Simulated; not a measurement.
# I6PtRb2, RPBE with spin-orbit coupling: a self-consistent calculation at fixed positions

Program: an electronic-structure code (development build), plane waves with its own PAW datasets. The cell is a known structure type with other elements put in, at an estimated volume. It was generated, and needn't be a real material.

## Input

Lengths are in Å, energies in eV and positions fractional. Keys for the starting density, mixing and convergence are left out.

```yaml
crystal:
  lattice:
    - [0.0, 5.572884, 5.572884]
    - [5.572884, 0.0, 5.572884]
    - [5.572884, 5.572884, 0.0]
  atoms:
    - { symbol: I, position: [0.762, 0.238, 0.238] }
    - { symbol: I, position: [0.238, 0.762, 0.238] }
    - { symbol: I, position: [0.238, 0.762, 0.762] }
    - { symbol: I, position: [0.762, 0.238, 0.762] }
    - { symbol: I, position: [0.238, 0.238, 0.762] }
    - { symbol: I, position: [0.762, 0.762, 0.238] }
    - { symbol: Pt, position: [0.0, 0.0, 0.0] }
    - { symbol: Rb, position: [0.25, 0.25, 0.25] }
    - { symbol: Rb, position: [0.75, 0.75, 0.75] }
kpoints:
  mp_grid: { grid: [3, 3, 3], shift: [0.0, 0.0, 0.0] }
magnetization:
  noncollinear: true
  spin_orbit: true
scf:
  occupations: { method: gaussian, width: 0.0184 }
hamiltonian:
  pseudopotentials: { kind: paw_fr }
  xc: rpbe
basis:
  ecutwfc: 420
```

## Result

- Free energy: -64277.5901 eV per cell, -7141.9545 eV per atom (its zero depends on the PAW datasets)
- Energy extrapolated to zero smearing: -64277.5901 eV per cell
- Valence electrons: 138
- k-points at the start of the run: 4
- Spin: spinor wavefunctions, with every site's spin moment under 0.01 μB

Electrons near each atom are the smooth valence density's integral over a sphere (radii in Å: I 1.40, Pt 1.40, Rb 1.40). The spheres may overlap, only waves up to 11 Å⁻¹ are summed, and the values aren't ionic charges.

| Atom | Electrons |
|---|---|
| I 1 | 15.13 |
| I 2 | 15.13 |
| I 3 | 15.13 |
| I 4 | 15.13 |
| I 5 | 15.13 |
| I 6 | 15.13 |
| Pt 7 | 17.04 |
| Rb 8 | 7.45 |
| Rb 9 | 7.45 |

Long-wave Fourier components of the smooth valence density, as its integral over the cell times exp(-iG·r), in electrons:

| h k l | d, Å | Re | Im |
|---|---|---|---|
| 0 0 1 | 6.435 | 22.7 | 0.00 |
| 0 1 0 | 6.435 | 22.7 | 0.00 |
| 1 0 0 | 6.435 | 22.7 | 0.00 |
| 1 1 1 | 6.435 | 22.7 | 0.00 |
| 0 1 1 | 5.573 | 30.5 | 0.00 |
| 1 0 1 | 5.573 | 30.5 | 0.00 |
| 1 1 0 | 5.573 | 30.5 | 0.00 |
| 0 1 -1 | 3.941 | -0.19 | 0.00 |
| 1 0 -1 | 3.941 | -0.19 | 0.00 |
| 1 1 2 | 3.941 | -0.19 | 0.00 |
| 1 -1 0 | 3.941 | -0.19 | 0.00 |
| 1 2 1 | 3.941 | -0.19 | 0.00 |
| 2 1 1 | 3.941 | -0.19 | 0.00 |
| 0 1 2 | 3.361 | 10.3 | 0.00 |

This state isn't known to be the ground state.
